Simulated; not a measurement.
# V2F6K2, r2SCAN +U: a self-consistent calculation at fixed positions

Program: an electronic-structure code (development build), plane waves with its own PAW datasets. The cell is a known structure type with other elements put in, at an estimated volume. It was generated, and needn't be a real material.

## Input

Lengths are in Å, energies in eV and positions fractional. Keys for the starting density, mixing and convergence are left out.

```yaml
crystal:
  lattice:
    - [4.2185152, 0.0, 0.0]
    - [0.0, 4.2185152, 0.0]
    - [0.0, 0.0, 8.4370304]
  atoms:
    - { symbol: V, position: [0.0, 0.0, 0.0], spin: 3.0 }
    - { symbol: V, position: [0.0, 0.0, 0.5], spin: -3.0 }
    - { symbol: F, position: [0.5, 0.0, 0.0] }
    - { symbol: F, position: [0.5, 0.0, 0.5] }
    - { symbol: F, position: [0.0, 0.5, 0.0] }
    - { symbol: F, position: [0.0, 0.5, 0.5] }
    - { symbol: F, position: [0.0, 0.0, 0.25] }
    - { symbol: F, position: [0.0, 0.0, 0.75] }
    - { symbol: K, position: [0.5, 0.5, 0.25] }
    - { symbol: K, position: [0.5, 0.5, 0.75] }
kpoints:
  mp_grid: { grid: [4, 4, 2], shift: [0.0, 0.0, 0.0] }
magnetization:
  spin_polarized: true
scf:
  occupations: { method: fermi_dirac }
hamiltonian:
  pseudopotentials: { kind: paw }
  xc: r2scan
  hubbard:
    projectors: all-electron-ortho-atomic
    sites: [{ species: V, l: d, u_eff: 5.85 }]
basis:
  ecutwfc: 500
```

## Result

- Free energy: -13788.5237 eV per cell, -1378.8524 eV per atom (its zero depends on the PAW datasets)
- Energy extrapolated to zero smearing: -13788.5237 eV per cell
- Valence electrons: 86
- k-points at the start of the run: 12
- Spin: collinear
- Total spin moment of the cell: about 0.0 μB

Electrons near each atom are the smooth valence density's integral over a sphere (radii in Å: V 1.40, F 0.96, K 1.40). The spheres may overlap, only waves up to 11 Å⁻¹ are summed, and the values aren't ionic charges. The spin moments are the program's own, from other spheres that don't overlap.

| Atom | Electrons | Spin moment, μB |
|---|---|---|
| V 1 | 12.05 | 2.33 |
| V 2 | 12.05 | -2.33 |
| F 3 | 6.77 | 0.02 |
| F 4 | 6.77 | -0.02 |
| F 5 | 6.77 | 0.02 |
| F 6 | 6.77 | -0.02 |
| F 7 | 6.77 | 0.00 |
| F 8 | 6.77 | 0.00 |
| K 9 | 7.80 | 0.00 |
| K 10 | 7.80 | 0.00 |

Long-wave Fourier components of the smooth valence density, as its integral over the cell times exp(-iG·r), in electrons:

| h k l | d, Å | Re | Im |
|---|---|---|---|
| 0 0 2 | 4.218 | 19.8 | 0.00 |
| 0 1 0 | 4.218 | 19.8 | 0.00 |
| 1 0 0 | 4.218 | 19.8 | 0.00 |
| 0 1 2 | 2.983 | 15.6 | 0.00 |
| 0 1 -2 | 2.983 | 15.6 | 0.00 |
| 1 0 2 | 2.983 | 15.6 | 0.00 |
| 1 0 -2 | 2.983 | 15.6 | 0.00 |
| 1 1 0 | 2.983 | 15.6 | 0.00 |
| 1 -1 0 | 2.983 | 15.6 | 0.00 |
| 1 1 2 | 2.436 | -22.8 | 0.00 |
| 1 1 -2 | 2.436 | -22.8 | 0.00 |
| 1 -1 2 | 2.436 | -22.8 | 0.00 |
| 1 -1 -2 | 2.436 | -22.8 | 0.00 |
| 0 0 4 | 2.109 | 44.4 | 0.00 |

This state isn't known to be the ground state.
